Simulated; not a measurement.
# BaCeO3, PBE: a self-consistent calculation at fixed positions

Program: an electronic-structure code (development build), plane waves with its own PAW datasets. The cell is strained, with displaced atoms. It was generated, and needn't be a real material.

## Input

Lengths are in Å, energies in eV and positions fractional. Keys for the starting density, mixing and convergence are left out.

```yaml
crystal:
  lattice:
    - [4.368186, 0.012416, -0.009097]
    - [0.012416, 4.368058, -0.003169]
    - [-0.009097, -0.003169, 4.354915]
  atoms:
    - { symbol: Ba, position: [0.997748, 0.993827, 0.99389] }
    - { symbol: Ce, position: [0.496029, 0.508061, 0.499803] }
    - { symbol: O, position: [0.497852, 0.493163, 0.994009] }
    - { symbol: O, position: [0.012281, 0.507532, 0.501383] }
    - { symbol: O, position: [0.470849, 0.999182, 0.5055] }
kpoints:
  mp_grid: { grid: [4, 4, 4], shift: [0.0, 0.5, 0.0] }
magnetization:
  spin_polarized: false
scf:
  occupations: { method: fermi_dirac }
  lower_state_search: "off"
hamiltonian:
  pseudopotentials: { kind: paw }
  xc: pbe
basis:
  ecutwfc: 420
```

## Result

- Free energy: -14235.3872 eV per cell, -2847.0774 eV per atom (its zero depends on the PAW datasets)
- Energy extrapolated to zero smearing: -14235.3872 eV per cell
- Valence electrons: 40
- k-points at the start of the run: 32
- Spin: not polarised

Electrons near each atom are the smooth valence density's integral over a sphere (radii in Å: Ba 1.40, Ce 1.40, O 0.95). The spheres may overlap, only waves up to 11 Å⁻¹ are summed, and the values aren't ionic charges.

| Atom | Electrons |
|---|---|
| Ba 1 | 7.32 |
| Ce 2 | 9.85 |
| O 3 | 5.69 |
| O 4 | 5.69 |
| O 5 | 5.69 |

Long-wave Fourier components of the smooth valence density, as the integral over the cell of the density times exp(-iG·r), in electrons:

| h k l | d, Å | Re | Im |
|---|---|---|---|
| 1 0 0 | 4.368 | -6.98 | -1.59 |
| 0 1 0 | 4.368 | -7.04 | 0.65 |
| 0 0 1 | 4.355 | -7.06 | 0.65 |
| 1 1 0 | 3.098 | 3.93 | 0.03 |
| 1 0 -1 | 3.091 | 3.70 | 1.47 |
| 0 1 -1 | 3.086 | 3.78 | -0.65 |
| 0 1 1 | 3.082 | 3.76 | -0.46 |
| 1 -1 0 | 3.080 | 3.82 | -0.56 |
| 1 0 1 | 3.078 | 3.72 | 1.17 |
| 1 1 -1 | 2.529 | 10.9 | 0.63 |
| 1 1 1 | 2.519 | 10.9 | 0.75 |
| 1 -1 -1 | 2.517 | 10.9 | 0.11 |
| 1 -1 1 | 2.512 | 11.0 | 0.23 |
| 2 0 0 | 2.184 | 13.5 | 0.91 |

This state isn't known to be the ground state. Spin polarisation was switched off, and a magnetic state may lie much lower.
